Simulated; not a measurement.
# YbH2F, a composed functional: a self-consistent calculation at fixed positions

Program: an electronic-structure code (development build), plane waves with its own PAW datasets. The system is an isolated atom, molecule or cluster in a periodic box.

## Input

Lengths are in Å, energies in eV and positions fractional. Keys for the starting density, mixing and convergence are left out.

```yaml
crystal:
  lattice:
    - [14.80495, 0.0, 0.0]
    - [0.0, 14.80495, 0.0]
    - [0.0, 0.0, 14.80495]
  atoms:
    - { symbol: Yb, position: [0.5, 0.5, 0.5] }
    - { symbol: H, position: [0.637077482, 0.5, 0.556313734] }
    - { symbol: H, position: [0.431461259, 0.618712581, 0.556313734] }
    - { symbol: F, position: [0.42867536, 0.376462099, 0.558602723] }
kpoints:
  mp_grid: { grid: [1, 1, 1], shift: [0.0, 0.0, 0.0] }
magnetization:
  spin_polarized: false
scf:
  occupations: { method: fermi_dirac }
  lower_state_search: "off"
hamiltonian:
  pseudopotentials: { kind: paw }
  xc: { exchange: b88, correlation: lda }
total_charge: 1
basis:
  ecutwfc: 420
```

## Result

- Free energy: -14754.0675 eV per cell, -3688.5169 eV per atom (its zero depends on the PAW datasets)
- Energy extrapolated to zero smearing: -14753.8775 eV per cell
- Valence electrons: 32
- k-points at the start of the run: 1
- Spin: not polarised

Electrons near each atom are the smooth valence density's integral over a sphere (radii in Å: Yb 1.40, H 0.66, F 0.96). The spheres may overlap, only waves up to 11 Å⁻¹ are summed, and the values aren't ionic charges.

| Atom | Electrons |
|---|---|
| Yb 1 | 21.74 |
| H 2 | 0.51 |
| H 3 | 0.51 |
| F 4 | 6.55 |

Long-wave Fourier components of the smooth valence density, as its integral over the cell times exp(-iG·r), in electrons:

| h k l | d, Å | Re | Im |
|---|---|---|---|
| 0 0 1 | 14.805 | -30.9 | 3.40 |
| 0 1 0 | 14.805 | -29.2 | -4.39 |
| 1 0 0 | 14.805 | -30.4 | -2.79 |
| 0 1 1 | 10.469 | 29.9 | 1.53 |
| 0 1 -1 | 10.469 | 26.7 | 6.56 |
| 1 0 1 | 10.469 | 30.4 | -0.37 |
| 1 0 -1 | 10.469 | 28.4 | 5.52 |
| 1 1 0 | 10.469 | 25.9 | 5.67 |
| 1 -1 0 | 10.469 | 29.7 | -2.14 |
| 1 1 1 | 8.548 | -27.4 | -3.74 |
| 1 1 -1 | 8.548 | -23.3 | -6.71 |
| 1 -1 1 | 8.548 | -28.1 | 4.81 |
| 1 -1 -1 | 8.548 | -29.6 | -0.88 |
| 0 0 2 | 7.402 | 28.0 | -6.06 |

This state isn't known to be the ground state.
